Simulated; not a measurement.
# S4As2In3Ce3Ni3, PBE: a self-consistent calculation at fixed positions

Program: an electronic-structure code (development build), plane waves with its own PAW datasets. The cell is a stack of two films. It was generated, and needn't be a real material.

## Input

Lengths are in Å, energies in eV and positions fractional. Keys for the starting density, mixing and convergence are left out.

```yaml
crystal:
  lattice:
    - [7.589668, 0.147469, 0.035576]
    - [-0.075383, -3.87612, -0.079372]
    - [0.050217, 0.219175, 10.83733]
  atoms:
    - { symbol: S, position: [0.733268, 0.158252, 0.104067] }
    - { symbol: S, position: [0.66205, 0.679959, 0.251334] }
    - { symbol: As, position: [0.989604, 0.679943, 0.086668] }
    - { symbol: As, position: [0.407029, 0.064704, 0.255674] }
    - { symbol: S, position: [0.344522, 0.667335, 0.100286] }
    - { symbol: S, position: [0.069116, 0.165225, 0.254751] }
    - { symbol: In, position: [0.111517, 0.250265, 0.909494] }
    - { symbol: In, position: [0.21396, 0.278251, 0.433821] }
    - { symbol: In, position: [0.63218, 0.302694, 0.60022] }
    - { symbol: Ce, position: [0.312899, 0.77999, 0.69257] }
    - { symbol: Ce, position: [0.919198, 0.796344, 0.447932] }
    - { symbol: Ce, position: [0.799601, 0.821399, 0.773553] }
    - { symbol: Ni, position: [0.025077, 0.2492, 0.6522] }
    - { symbol: Ni, position: [0.460588, 0.286056, 0.844225] }
    - { symbol: Ni, position: [0.496478, 0.801712, 0.4698] }
kpoints:
  mp_grid: { grid: [3, 5, 2], shift: [0.0, 0.5, 0.0] }
magnetization:
  spin_polarized: false
scf:
  occupations: { method: fermi_dirac }
  lower_state_search: "off"
hamiltonian:
  pseudopotentials: { kind: paw }
  xc: pbe
basis:
  ecutwfc: 420
```

## Result

- Free energy: -67359.3276 eV per cell, -4490.6218 eV per atom (its zero depends on the PAW datasets)
- Energy extrapolated to zero smearing: -67358.9828 eV per cell
- Valence electrons: 183
- k-points at the start of the run: 16
- Spin: not polarised

Electrons near each atom are the smooth valence density's integral over a sphere (radii in Å: S 1.32, As 1.40, In 1.40, Ce 1.40, Ni 1.38). The spheres may overlap, only waves up to 11 Å⁻¹ are summed, and the values aren't ionic charges.

| Atom | Electrons |
|---|---|
| S 1 | 5.09 |
| S 2 | 5.23 |
| As 3 | 13.79 |
| As 4 | 14.03 |
| S 5 | 5.23 |
| S 6 | 5.48 |
| In 7 | 11.50 |
| In 8 | 11.85 |
| In 9 | 11.71 |
| Ce 10 | 9.40 |
| Ce 11 | 9.41 |
| Ce 12 | 9.39 |
| Ni 13 | 17.61 |
| Ni 14 | 17.35 |
| Ni 15 | 17.52 |

Long-wave Fourier components of the smooth valence density, as its integral over the cell times exp(-iG·r), in electrons:

| h k l | d, Å | Re | Im |
|---|---|---|---|
| 0 0 1 | 10.830 | -20.5 | 12.3 |
| 1 0 0 | 7.585 | -4.36 | -16.1 |
| 1 0 1 | 6.237 | 8.54 | 1.95 |
| 1 0 -1 | 6.189 | 15.2 | -5.06 |
| 0 0 2 | 5.415 | -2.91 | -4.09 |
| 1 0 2 | 4.424 | 21.3 | -20.2 |
| 1 0 -2 | 4.390 | -7.39 | 23.5 |
| 0 1 0 | 3.872 | 9.01 | -17.8 |
| 2 0 0 | 3.793 | 40.5 | 3.56 |
| 0 1 -1 | 3.693 | -33.7 | 5.80 |
| 0 0 3 | 3.610 | -15.7 | -5.23 |
| 0 1 1 | 3.600 | 15.9 | -13.5 |
| 2 0 1 | 3.589 | 4.34 | 11.7 |
| 2 0 -1 | 3.570 | -10.1 | 1.09 |

This state isn't known to be the ground state.
